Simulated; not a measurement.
# AgCl3, revPBE0: a self-consistent calculation at fixed positions

Program: an electronic-structure code (development build), plane waves with its own PAW datasets. The system is an isolated atom, molecule or cluster in a periodic box.

## Input

Lengths are in Å, energies in eV and positions fractional. Keys for the starting density, mixing and convergence are left out.

```yaml
crystal:
  lattice:
    - [15.141345, 0.0, 0.0]
    - [0.0, 13.125663, 0.0]
    - [0.0, 0.0, 15.48579]
  atoms:
    - { symbol: Ag, position: [0.550111795, 0.450892282, 0.500274983] }
    - { symbol: Cl, position: [0.592034762, 0.549107718, 0.617826384] }
    - { symbol: Cl, position: [0.609132444, 0.519362045, 0.382173616] }
    - { symbol: Cl, position: [0.390867556, 0.4761791, 0.483550146] }
kpoints:
  mp_grid: { grid: [1, 1, 1], shift: [0, 0, 0] }
magnetization:
  spin_polarized: false
scf:
  occupations: { method: fermi_dirac, width: 0.0104 }
hamiltonian:
  pseudopotentials: { kind: paw }
  xc: revpbe0
basis:
  ecutwfc: 420
```

## Result

- Free energy: -10842.9644 eV per cell, -2710.7411 eV per atom (its zero depends on the PAW datasets)
- Valence electrons: 40
- k-points at the start of the run: 1
- Spin: not polarised

Electrons near each atom are the smooth valence density's integral over a sphere (radii in Å: Ag 1.40, Cl 1.28). The spheres may overlap, only waves up to 11 Å⁻¹ are summed, and the values aren't ionic charges.

| Atom | Electrons |
|---|---|
| Ag 1 | 18.01 |
| Cl 2 | 6.11 |
| Cl 3 | 6.12 |
| Cl 4 | 6.06 |

Long-wave Fourier components of the smooth valence density, as its integral over the cell times exp(-iG·r), in electrons:

| h k l | d, Å | Re | Im |
|---|---|---|---|
| 0 0 1 | 15.486 | -35.4 | -0.66 |
| 1 0 0 | 15.141 | -33.9 | 9.38 |
| 0 1 0 | 13.126 | -37.4 | -3.58 |
| 1 0 1 | 10.826 | 30.2 | -6.94 |
| 1 0 -1 | 10.826 | 30.4 | -7.37 |
| 0 1 1 | 10.013 | 32.2 | 5.06 |
| 0 1 -1 | 10.013 | 34.1 | 3.46 |
| 1 1 0 | 9.918 | 31.1 | -5.15 |
| 1 -1 0 | 9.918 | 32.3 | -12.3 |
| 1 1 1 | 8.352 | -27.4 | 1.87 |
| 1 1 -1 | 8.352 | -29.0 | 3.23 |
| 1 -1 1 | 8.352 | -29.3 | 10.7 |
| 1 -1 -1 | 8.352 | -27.8 | 10.7 |
| 0 0 2 | 7.743 | 24.8 | 1.24 |

This state isn't known to be the ground state.
